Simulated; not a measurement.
# LaAl2Si2, HSE06 with spin-orbit coupling: a self-consistent calculation at fixed positions

Program: an electronic-structure code (development build), plane waves with its own PAW datasets. The cell is a crystal's, with a point defect. It was generated, and needn't be a real material.

## Input

Lengths are in Å, energies in eV and positions fractional. Keys for the starting density, mixing and convergence are left out.

```yaml
crystal:
  lattice:
    - [2.030775, 3.692068, 0.035216]
    - [-2.189769, 3.783863, 0.007422]
    - [0.044076, 0.039038, 6.80087]
  atoms:
    - { symbol: La, position: [0.986128, 0.020268, 0.990508] }
    - { symbol: Al, position: [0.298564, 0.360355, 0.645546] }
    - { symbol: Al, position: [0.705622, 0.643932, 0.371559] }
    - { symbol: Si, position: [0.353214, 0.363471, 0.270551] }
    - { symbol: Si, position: [0.716808, 0.60066, 0.758113] }
kpoints:
  mp_grid: { grid: [3, 3, 2], shift: [0, 0, 0] }
magnetization:
  noncollinear: true
  spin_orbit: true
scf:
  occupations: { method: fermi_dirac }
hamiltonian:
  pseudopotentials: { kind: paw_fr }
  xc: hse06
basis:
  ecutwfc: 420
```

## Result

The hybrid ran on the mesh above. Its free energy and density were then corrected to a 5×5×3 mesh, by adding the change that a PBE run showed between the two meshes.

- Free energy: -8602.4412 eV per cell, -1720.4882 eV per atom (its zero depends on the PAW datasets)
- Valence electrons: 25
- k-points at the start of the run: 10
- Spin: spinor wavefunctions, with every site's spin moment under 0.01 μB

Electrons near each atom are the smooth valence density's integral over a sphere (radii in Å: La 1.40, Al 1.40, Si 1.40). The spheres may overlap, only waves up to 11 Å⁻¹ are summed, and the values aren't ionic charges.

| Atom | Electrons |
|---|---|
| La 1 | 8.27 |
| Al 2 | 2.20 |
| Al 3 | 2.09 |
| Si 4 | 3.48 |
| Si 5 | 3.61 |

Long-wave Fourier components of the smooth valence density, as its integral over the cell times exp(-iG·r), in electrons:

| h k l | d, Å | Re | Im |
|---|---|---|---|
| 0 0 1 | 6.800 | 5.65 | 0.72 |
| 0 1 0 | 3.742 | 1.47 | -1.01 |
| 1 1 0 | 3.735 | 3.22 | -0.07 |
| 1 0 0 | 3.607 | 3.37 | 0.80 |
| 0 0 2 | 3.400 | 1.55 | 1.17 |
| 1 1 1 | 3.290 | 6.94 | -0.45 |
| 0 1 -1 | 3.287 | 6.20 | -0.43 |
| 0 1 1 | 3.270 | 4.10 | -0.45 |
| 1 1 -1 | 3.257 | 3.16 | -0.37 |
| 1 0 1 | 3.209 | 3.18 | 1.36 |
| 1 0 -1 | 3.164 | 5.99 | -0.25 |
| 1 1 2 | 2.529 | 3.29 | 0.15 |
| 0 1 -2 | 2.524 | 3.70 | -0.38 |
| 0 1 2 | 2.509 | 3.52 | -0.06 |

This state isn't known to be the ground state.
